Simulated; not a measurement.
# Ge2Li6, PBE0: a self-consistent calculation at fixed positions

Program: an electronic-structure code (development build), plane waves with its own PAW datasets. The cell is a known structure type with other elements put in, at an estimated volume. It was generated, and needn't be a real material.

## Input

Lengths are in Å, energies in eV and positions fractional. Keys for the starting density, mixing and convergence are left out.

```yaml
crystal:
  lattice:
    - [4.444637, 0.0, 0.0]
    - [-2.222319, 3.849173, 0.0]
    - [0.0, 0.0, 7.85588]
  atoms:
    - { symbol: Ge, position: [0.3333, 0.6667, 0.25] }
    - { symbol: Ge, position: [0.6666, 0.3333, 0.75] }
    - { symbol: Li, position: [0.0, 0.0, 0.25] }
    - { symbol: Li, position: [0.0, 0.0, 0.75] }
    - { symbol: Li, position: [0.3333, 0.6667, 0.583] }
    - { symbol: Li, position: [0.6666, 0.3333, 0.083] }
    - { symbol: Li, position: [0.3333, 0.6667, 0.917] }
    - { symbol: Li, position: [0.6667, 0.3334, 0.417] }
kpoints:
  mp_grid: { grid: [3, 3, 1], shift: [0, 0, 0] }
magnetization:
  spin_polarized: false
scf:
  occupations: { method: fermi_dirac }
hamiltonian:
  pseudopotentials: { kind: paw }
  xc: pbe0
basis:
  ecutwfc: 420
```

## Result

The hybrid ran on the mesh above. Its free energy and density were then corrected to a 5×5×3 mesh, by adding the change that a PBE run showed between the two meshes.

- Free energy: -9822.3156 eV per cell, -1227.7895 eV per atom (its zero depends on the PAW datasets)
- Valence electrons: 46
- k-points at the start of the run: 5
- Spin: not polarised

Electrons near each atom are the smooth valence density's integral over a sphere (radii in Å: Ge 1.40, Li 1.40). The spheres may overlap, only waves up to 11 Å⁻¹ are summed, and the values aren't ionic charges.

| Atom | Electrons |
|---|---|
| Ge 1 | 12.87 |
| Ge 2 | 12.87 |
| Li 3 | 2.83 |
| Li 4 | 2.83 |
| Li 5 | 2.69 |
| Li 6 | 2.69 |
| Li 7 | 2.69 |
| Li 8 | 2.69 |

Long-wave Fourier components of the smooth valence density, as its integral over the cell times exp(-iG·r), in electrons:

| h k l | d, Å | Re | Im |
|---|---|---|---|
| 0 0 2 | 3.928 | -22.1 | 0.00 |
| 0 1 0 | 3.849 | -11.1 | 0.00 |
| 1 -1 0 | 3.849 | -11.1 | 0.00 |
| 1 0 0 | 3.849 | -11.1 | 0.00 |
| 0 1 1 | 3.457 | 14.7 | 0.00 |
| 0 1 -1 | 3.457 | -14.7 | 0.00 |
| 1 -1 1 | 3.457 | 14.7 | 0.00 |
| 1 -1 -1 | 3.457 | -14.7 | 0.00 |
| 1 0 1 | 3.457 | -14.7 | -0.01 |
| 1 0 -1 | 3.457 | 14.7 | 0.00 |
| 0 1 2 | 2.749 | 3.82 | 0.00 |
| 0 1 -2 | 2.749 | 3.82 | 0.00 |
| 1 -1 2 | 2.749 | 3.82 | 0.00 |
| 1 -1 -2 | 2.749 | 3.82 | 0.00 |

This state isn't known to be the ground state.
